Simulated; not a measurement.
# Ni6As6, r2SCAN: a self-consistent calculation at fixed positions

Program: an electronic-structure code (development build), plane waves with its own PAW datasets. The cell is a crystal's, with a point defect. It was generated, and needn't be a real material.

## Input

Lengths are in Å, energies in eV and positions fractional. Keys for the starting density, mixing and convergence are left out.

```yaml
crystal:
  lattice:
    - [5.449318, 3.181681, -0.036064]
    - [5.433664, -3.154568, -0.002638]
    - [0.017945, 0.026845, -5.084678]
  atoms:
    - { symbol: Ni, position: [0.987163, 0.054134, 0.986014] }
    - { symbol: Ni, position: [0.0117, 0.970032, 0.50188] }
    - { symbol: As, position: [0.297447, 0.326308, 0.981049] }
    - { symbol: Ni, position: [0.649845, 0.677964, 0.472946] }
    - { symbol: Ni, position: [0.653159, 0.656186, 0.00664] }
    - { symbol: Ni, position: [0.343484, 0.343687, 0.484605] }
    - { symbol: As, position: [0.332773, 0.658653, 0.283808] }
    - { symbol: As, position: [0.669397, 0.309984, 0.754889] }
    - { symbol: Ni, position: [0.687529, 0.029008, 0.278118] }
    - { symbol: As, position: [0.342636, 0.984156, 0.757036] }
    - { symbol: As, position: [0.005563, 0.366226, 0.229486] }
    - { symbol: As, position: [0.999004, 0.689928, 0.729316] }
kpoints:
  mp_grid: { grid: [4, 4, 4], shift: [0.5, 0.0, 0.5] }
magnetization:
  spin_polarized: false
scf:
  occupations: { method: cold, width: 0.0479 }
  lower_state_search: "off"
hamiltonian:
  pseudopotentials: { kind: paw }
  xc: r2scan
basis:
  ecutwfc: 500
```

## Result

- Free energy: -64256.7511 eV per cell, -5354.7293 eV per atom (its zero depends on the PAW datasets)
- Energy extrapolated to zero smearing: -64256.7522 eV per cell
- Valence electrons: 198
- k-points at the start of the run: 32
- Spin: not polarised

Electrons near each atom are the smooth valence density's integral over a sphere (radii in Å: Ni 1.38, As 1.40). The spheres may overlap, only waves up to 11 Å⁻¹ are summed, and the values aren't ionic charges.

| Atom | Electrons |
|---|---|
| Ni 1 | 18.02 |
| Ni 2 | 18.21 |
| As 3 | 14.74 |
| Ni 4 | 17.87 |
| Ni 5 | 17.82 |
| Ni 6 | 18.12 |
| As 7 | 14.40 |
| As 8 | 14.32 |
| Ni 9 | 17.56 |
| As 10 | 14.37 |
| As 11 | 14.54 |
| As 12 | 14.34 |

Long-wave Fourier components of the smooth valence density, as its integral over the cell times exp(-iG·r), in electrons:

| h k l | d, Å | Re | Im |
|---|---|---|---|
| 1 0 0 | 5.487 | 0.58 | 4.76 |
| 0 1 0 | 5.464 | 3.93 | 0.38 |
| 1 1 0 | 5.441 | 5.47 | 1.72 |
| 0 0 1 | 5.084 | -7.88 | -4.80 |
| 1 0 1 | 3.753 | 12.3 | 6.88 |
| 0 1 -1 | 3.732 | -1.22 | -15.6 |
| 1 1 1 | 3.728 | -0.58 | -13.8 |
| 0 1 1 | 3.712 | -0.35 | -5.39 |
| 1 0 -1 | 3.706 | 1.16 | 0.60 |
| 1 1 -1 | 3.702 | -6.33 | -21.7 |
| 1 -1 0 | 3.168 | 42.3 | 9.90 |
| 2 1 0 | 3.155 | 39.1 | 8.17 |
| 1 2 0 | 3.142 | 54.6 | 5.16 |
| 2 0 0 | 2.744 | 0.61 | -8.07 |

This state isn't known to be the ground state.
